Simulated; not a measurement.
# O4BiK2, r2SCAN: a self-consistent calculation at fixed positions

Program: an electronic-structure code (development build), plane waves with its own PAW datasets. The cell is a crystal's, with a point defect. It was generated, and needn't be a real material.

## Input

Lengths are in Å, energies in eV and positions fractional. Keys for the starting density, mixing and convergence are left out.

```yaml
crystal:
  lattice:
    - [3.893868, 4.036427, -0.018793]
    - [3.85962, -4.002492, -0.004815]
    - [3.399976, 0.023485, -5.027902]
  atoms:
    - { symbol: O, position: [0.530662, 0.893761, 0.753749] }
    - { symbol: O, position: [0.105858, 0.441568, 0.789616] }
    - { symbol: O, position: [0.487622, 0.078867, 0.242491] }
    - { symbol: O, position: [0.886202, 0.498808, 0.236767] }
    - { symbol: Bi, position: [0.877799, 0.135387, 0.245475] }
    - { symbol: K, position: [0.629602, 0.364865, 0.759903] }
    - { symbol: K, position: [0.407327, 0.619932, 0.244775] }
kpoints:
  mp_grid: { grid: [4, 4, 4], shift: [0.5, 0.0, 0.5] }
magnetization:
  spin_polarized: false
scf:
  occupations: { method: fermi_dirac, width: 0.0304 }
  lower_state_search: "off"
hamiltonian:
  pseudopotentials: { kind: paw }
  xc: r2scan
basis:
  ecutwfc: 500
```

## Result

- Free energy: -17762.6568 eV per cell, -2537.5224 eV per atom (its zero depends on the PAW datasets)
- Energy extrapolated to zero smearing: -17762.6258 eV per cell
- Valence electrons: 57
- k-points at the start of the run: 32
- Spin: not polarised

Electrons near each atom are the smooth valence density's integral over a sphere (radii in Å: O 0.95, Bi 1.40, K 1.40). The spheres may overlap, only waves up to 11 Å⁻¹ are summed, and the values aren't ionic charges.

| Atom | Electrons |
|---|---|
| O 1 | 5.32 |
| O 2 | 5.35 |
| O 3 | 5.47 |
| O 4 | 5.55 |
| Bi 5 | 12.76 |
| K 6 | 7.89 |
| K 7 | 7.87 |

Long-wave Fourier components of the smooth valence density, as its integral over the cell times exp(-iG·r), in electrons:

| h k l | d, Å | Re | Im |
|---|---|---|---|
| 1 0 0 | 5.024 | -4.98 | 9.89 |
| 0 0 1 | 5.018 | 3.20 | -11.4 |
| 0 1 0 | 4.999 | -3.75 | -10.1 |
| 1 0 1 | 4.758 | 5.10 | -6.85 |
| 0 1 1 | 4.718 | -4.23 | -7.68 |
| 1 -1 0 | 4.019 | -14.0 | 11.8 |
| 1 1 1 | 3.860 | -3.45 | -10.2 |
| 1 1 0 | 3.205 | 2.67 | -3.34 |
| 1 -1 1 | 3.142 | 4.69 | 1.52 |
| 1 -1 -1 | 3.132 | -6.89 | -0.01 |
| 1 0 -1 | 2.955 | -2.71 | 4.57 |
| 0 1 -1 | 2.954 | 0.63 | 4.06 |
| 1 1 2 | 2.933 | -3.53 | 1.88 |
| 2 0 1 | 2.797 | 27.4 | -3.11 |

This state isn't known to be the ground state.
